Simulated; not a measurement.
# Bi2Si2La, r2SCAN: a self-consistent calculation at fixed positions

Program: an electronic-structure code (development build), plane waves with its own PAW datasets. The cell is a known structure type with other elements put in, at an estimated volume. It was generated, and needn't be a real material.

## Input

Lengths are in Å, energies in eV and positions fractional. Keys for the starting density, mixing and convergence are left out.

```yaml
crystal:
  lattice:
    - [0.0, 4.642096, 0.0]
    - [4.642096, 0.0, 0.0]
    - [2.321048, 2.321048, -5.560622]
  atoms:
    - { symbol: Bi, position: [0.75, 0.25, 0.5] }
    - { symbol: Bi, position: [0.25, 0.75, 0.5] }
    - { symbol: Si, position: [0.375, 0.375, 0.25] }
    - { symbol: Si, position: [0.625, 0.625, 0.75] }
    - { symbol: La, position: [0.0, 0.0, 0.0] }
kpoints:
  mp_grid: { grid: [4, 4, 3], shift: [0.0, 0.0, 0.0] }
magnetization:
  spin_polarized: false
scf:
  occupations: { method: fermi_dirac, width: 0.0129 }
  lower_state_search: "off"
hamiltonian:
  pseudopotentials: { kind: paw }
  xc: r2scan
basis:
  ecutwfc: 500
```

## Result

- Free energy: -32362.6970 eV per cell, -6472.5394 eV per atom (its zero depends on the PAW datasets)
- Energy extrapolated to zero smearing: -32362.6968 eV per cell
- Valence electrons: 49
- k-points at the start of the run: 17
- Spin: not polarised

Electrons near each atom are the smooth valence density's integral over a sphere (radii in Å: Bi 1.40, Si 1.40, La 1.40). The spheres may overlap, only waves up to 11 Å⁻¹ are summed, and the values aren't ionic charges.

| Atom | Electrons |
|---|---|
| Bi 1 | 13.08 |
| Bi 2 | 13.08 |
| Si 3 | 3.36 |
| Si 4 | 3.36 |
| La 5 | 8.16 |

Long-wave Fourier components of the smooth valence density, as its integral over the cell times exp(-iG·r), in electrons:

| h k l | d, Å | Re | Im |
|---|---|---|---|
| 0 0 1 | 5.561 | -16.5 | 0.00 |
| 0 1 0 | 4.284 | 3.19 | 0.00 |
| 0 1 1 | 4.284 | 3.22 | 0.00 |
| 1 0 0 | 4.284 | 3.19 | 0.00 |
| 1 0 1 | 4.284 | 3.22 | 0.00 |
| 1 1 1 | 3.283 | -10.0 | 0.00 |
| 1 -1 0 | 3.283 | -10.0 | 0.00 |
| 0 1 2 | 2.897 | 5.06 | 0.00 |
| 0 1 -1 | 2.897 | 5.03 | 0.00 |
| 1 0 2 | 2.897 | 5.06 | 0.00 |
| 1 0 -1 | 2.897 | 5.03 | 0.00 |
| 1 1 0 | 2.827 | 18.3 | 0.00 |
| 1 1 2 | 2.827 | 18.3 | 0.00 |
| 1 -1 1 | 2.827 | 18.3 | 0.00 |

This state isn't known to be the ground state.
